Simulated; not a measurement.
# Mg2Cr4O8, PBE: a self-consistent calculation at fixed positions

Program: an electronic-structure code (development build), plane waves with its own PAW datasets. The cell is a slab in vacuum. It was generated, and needn't be a real material.

## Input

Lengths are in Å, energies in eV and positions fractional. Keys for the starting density, mixing and convergence are left out.

```yaml
crystal:
  lattice:
    - [5.890144, 0.0, 0.0]
    - [3.128848, -5.024506, 0.0]
    - [0.0, 0.0, 21.40001126]
  atoms:
    - { symbol: Mg, position: [0.25582, 0.350148, 0.49331976] }
    - { symbol: Mg, position: [0.969035, 0.958542, 0.45434657] }
    - { symbol: Cr, position: [0.768898, 0.806655, 0.60280395] }
    - { symbol: Cr, position: [0.270218, 0.767005, 0.58313542] }
    - { symbol: Cr, position: [0.775307, 0.308293, 0.5812637] }
    - { symbol: Cr, position: [0.583362, 0.644001, 0.47499496] }
    - { symbol: O, position: [0.430153, 0.507776, 0.53127265] }
    - { symbol: O, position: [0.286311, 0.810524, 0.41449501] }
    - { symbol: O, position: [0.434363, 0.967835, 0.53370248] }
    - { symbol: O, position: [0.974588, 0.940051, 0.53328548] }
    - { symbol: O, position: [0.890915, 0.449333, 0.54090397] }
    - { symbol: O, position: [0.763538, 0.759433, 0.42256061] }
    - { symbol: O, position: [0.28387, 0.296813, 0.39719605] }
    - { symbol: O, position: [0.789384, 0.304367, 0.4158871] }
kpoints:
  mp_grid: { grid: [4, 4, 1], shift: [0.5, 0.0, 0.0] }
magnetization:
  spin_polarized: false
scf:
  occupations: { method: fermi_dirac, width: 0.1425 }
  lower_state_search: "off"
hamiltonian:
  pseudopotentials: { kind: paw }
  xc: pbe
efield:
  axis: 3
  dipole_correction: true
basis:
  ecutwfc: 420
```

## Result

- Free energy: -21883.6423 eV per cell, -1563.1173 eV per atom (its zero depends on the PAW datasets)
- Energy extrapolated to zero smearing: -21882.9578 eV per cell
- Valence electrons: 124
- k-points at the start of the run: 8
- Spin: not polarised

Electrons near each atom are the smooth valence density's integral over a sphere (radii in Å: Mg 1.40, Cr 1.40, O 0.95). The spheres may overlap, only waves up to 11 Å⁻¹ are summed, and the values aren't ionic charges.

| Atom | Electrons |
|---|---|
| Mg 1 | 9.41 |
| Mg 2 | 10.70 |
| Cr 3 | 12.85 |
| Cr 4 | 14.22 |
| Cr 5 | 14.44 |
| Cr 6 | 13.98 |
| O 7 | 5.88 |
| O 8 | 5.48 |
| O 9 | 5.59 |
| O 10 | 5.78 |
| O 11 | 5.86 |
| O 12 | 5.41 |
| O 13 | 5.21 |
| O 14 | 5.40 |

Long-wave Fourier components of the smooth valence density, as its integral over the cell times exp(-iG·r), in electrons:

| h k l | d, Å | Re | Im |
|---|---|---|---|
| 0 0 1 | 21.400 | -112 | 9.19 |
| 0 0 2 | 10.700 | 79.4 | -14.8 |
| 0 0 3 | 7.133 | -38.3 | 15.1 |
| 0 0 4 | 5.350 | 1.42 | -10.8 |
| 1 1 0 | 5.162 | 15.2 | -11.7 |
| 0 1 0 | 5.024 | -4.10 | 18.1 |
| 1 1 1 | 5.018 | -14.2 | 14.6 |
| 1 1 -1 | 5.018 | -14.5 | 7.71 |
| 1 0 0 | 5.000 | -1.34 | 10.6 |
| 0 1 1 | 4.891 | -1.78 | -15.3 |
| 0 1 -1 | 4.891 | 10.6 | -16.3 |
| 1 0 1 | 4.869 | -4.96 | -7.65 |
| 1 0 -1 | 4.869 | 8.36 | -9.38 |
| 1 1 2 | 4.649 | 11.1 | -15.7 |

This state isn't known to be the ground state.
